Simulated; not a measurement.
# O2Pa2Br6, r2SCAN: a self-consistent calculation at fixed positions

Program: an electronic-structure code (development build), plane waves with its own PAW datasets. The cell is disordered. It was generated, and needn't be a real material.

## Input

Lengths are in Å, energies in eV and positions fractional. Keys for the starting density, mixing and convergence are left out.

```yaml
crystal:
  lattice:
    - [6.526985, -1.308918, 0.17501]
    - [-1.212331, 5.515624, 0.468513]
    - [-0.715126, -0.697882, 8.143901]
  atoms:
    - { symbol: O, position: [0.016829, 0.206548, 0.207937] }
    - { symbol: O, position: [0.400335, 0.958726, 0.630842] }
    - { symbol: Pa, position: [0.984078, 0.756898, 0.425477] }
    - { symbol: Pa, position: [0.797501, 0.469192, 0.98489] }
    - { symbol: Br, position: [0.44309, 0.741719, 0.881558] }
    - { symbol: Br, position: [0.510739, 0.432948, 0.626574] }
    - { symbol: Br, position: [0.552999, 0.918007, 0.213878] }
    - { symbol: Br, position: [0.827862, 0.180348, 0.623951] }
    - { symbol: Br, position: [0.081956, 0.107808, 0.902547] }
    - { symbol: Br, position: [0.415862, 0.331701, 0.282371] }
kpoints:
  mp_grid: { grid: [3, 4, 3], shift: [0.5, 0.5, 0.0] }
magnetization:
  spin_polarized: false
scf:
  occupations: { method: fermi_dirac, width: 0.012 }
  lower_state_search: "off"
hamiltonian:
  pseudopotentials: { kind: paw }
  xc: r2scan
basis:
  ecutwfc: 500
```

## Result

- Free energy: -45202.9241 eV per cell, -4520.2924 eV per atom (its zero depends on the PAW datasets)
- Energy extrapolated to zero smearing: -45202.9230 eV per cell
- Valence electrons: 80
- k-points at the start of the run: 18
- Spin: not polarised

Electrons near each atom are the smooth valence density's integral over a sphere (radii in Å: O 0.95, Pa 1.40, Br 1.40). The spheres may overlap, only waves up to 11 Å⁻¹ are summed, and the values aren't ionic charges.

| Atom | Electrons |
|---|---|
| O 1 | 5.35 |
| O 2 | 5.33 |
| Pa 3 | 9.35 |
| Pa 4 | 9.37 |
| Br 5 | 5.94 |
| Br 6 | 5.97 |
| Br 7 | 5.98 |
| Br 8 | 6.03 |
| Br 9 | 6.00 |
| Br 10 | 6.00 |

Long-wave Fourier components of the smooth valence density, as its integral over the cell times exp(-iG·r), in electrons:

| h k l | d, Å | Re | Im |
|---|---|---|---|
| 0 0 1 | 8.197 | -0.29 | -0.86 |
| 1 0 0 | 6.102 | -0.29 | 5.75 |
| 0 1 0 | 5.197 | 2.12 | -4.02 |
| 1 -1 0 | 5.080 | 0.23 | -3.81 |
| 1 0 -1 | 4.988 | 1.42 | 8.93 |
| 1 0 1 | 4.807 | 1.39 | -2.47 |
| 0 1 1 | 4.391 | -6.27 | -3.45 |
| 0 1 -1 | 4.387 | -3.64 | -3.92 |
| 1 -1 -1 | 4.384 | -0.11 | 11.1 |
| 1 -1 1 | 4.255 | 0.19 | 1.90 |
| 0 0 2 | 4.099 | -0.09 | -1.48 |
| 1 0 -2 | 3.465 | 4.93 | -1.80 |
| 1 1 0 | 3.352 | 2.70 | -11.2 |
| 1 0 2 | 3.343 | 10.0 | 13.7 |

This state isn't known to be the ground state.
